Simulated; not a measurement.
# V3Y3Ge2Ni, PBE: a self-consistent calculation at fixed positions

Program: an electronic-structure code (development build), plane waves with its own PAW datasets. The cell is disordered. It was generated, and needn't be a real material.

## Input

Lengths are in Å, energies in eV and positions fractional. Keys for the starting density, mixing and convergence are left out.

```yaml
crystal:
  lattice:
    - [5.525264, 0.44349, 0.152913]
    - [0.482956, 7.399129, 1.033794]
    - [0.27869, 0.855766, 4.891921]
  atoms:
    - { symbol: V, position: [0.084872, 0.578611, 0.768372] }
    - { symbol: V, position: [0.591027, 0.648957, 0.693963] }
    - { symbol: V, position: [0.357008, 0.30649, 0.164304] }
    - { symbol: "Y", position: [0.304203, 0.69912, 0.192337] }
    - { symbol: "Y", position: [0.715956, 0.999059, 0.766011] }
    - { symbol: "Y", position: [0.858561, 0.410593, 0.383912] }
    - { symbol: Ge, position: [0.263574, 0.237624, 0.701871] }
    - { symbol: Ge, position: [0.526762, 0.964256, 0.306977] }
    - { symbol: Ni, position: [0.882921, 0.255029, 0.962769] }
kpoints:
  mp_grid: { grid: [4, 3, 4], shift: [0.5, 0.0, 0.0] }
magnetization:
  spin_polarized: false
scf:
  occupations: { method: fermi_dirac }
  lower_state_search: "off"
hamiltonian:
  pseudopotentials: { kind: paw }
  xc: pbe
basis:
  ecutwfc: 420
```

## Result

- Free energy: -34709.8277 eV per cell, -3856.6475 eV per atom (its zero depends on the PAW datasets)
- Energy extrapolated to zero smearing: -34709.6121 eV per cell
- Valence electrons: 118
- k-points at the start of the run: 24
- Spin: not polarised

Electrons near each atom are the smooth valence density's integral over a sphere (radii in Å: V 1.40, Y 1.40, Ge 1.40, Ni 1.38). The spheres may overlap, only waves up to 11 Å⁻¹ are summed, and the values aren't ionic charges.

| Atom | Electrons |
|---|---|
| V 1 | 12.06 |
| V 2 | 12.07 |
| V 3 | 12.11 |
| Y 4 | 9.06 |
| Y 5 | 9.05 |
| Y 6 | 9.09 |
| Ge 7 | 13.11 |
| Ge 8 | 13.15 |
| Ni 9 | 17.61 |

Long-wave Fourier components of the smooth valence density, as its integral over the cell times exp(-iG·r), in electrons:

| h k l | d, Å | Re | Im |
|---|---|---|---|
| 0 1 0 | 7.064 | -10.1 | -19.0 |
| 1 0 0 | 5.477 | -7.13 | -0.69 |
| 0 0 1 | 4.723 | 8.59 | 10.6 |
| 0 1 1 | 4.618 | -0.97 | -22.3 |
| 1 1 0 | 4.614 | -18.5 | -5.48 |
| 1 -1 0 | 4.090 | -14.9 | 23.5 |
| 1 1 1 | 3.790 | 15.0 | -2.00 |
| 1 0 1 | 3.677 | 5.92 | 16.1 |
| 0 2 0 | 3.532 | -16.2 | -4.65 |
| 1 0 -1 | 3.484 | 16.3 | -13.7 |
| 0 1 -1 | 3.474 | -1.38 | -5.90 |
| 0 2 1 | 3.351 | 7.07 | -5.37 |
| 1 -1 -1 | 3.318 | -0.12 | -4.71 |
| 1 2 0 | 3.151 | -10.9 | 12.7 |

This state isn't known to be the ground state.
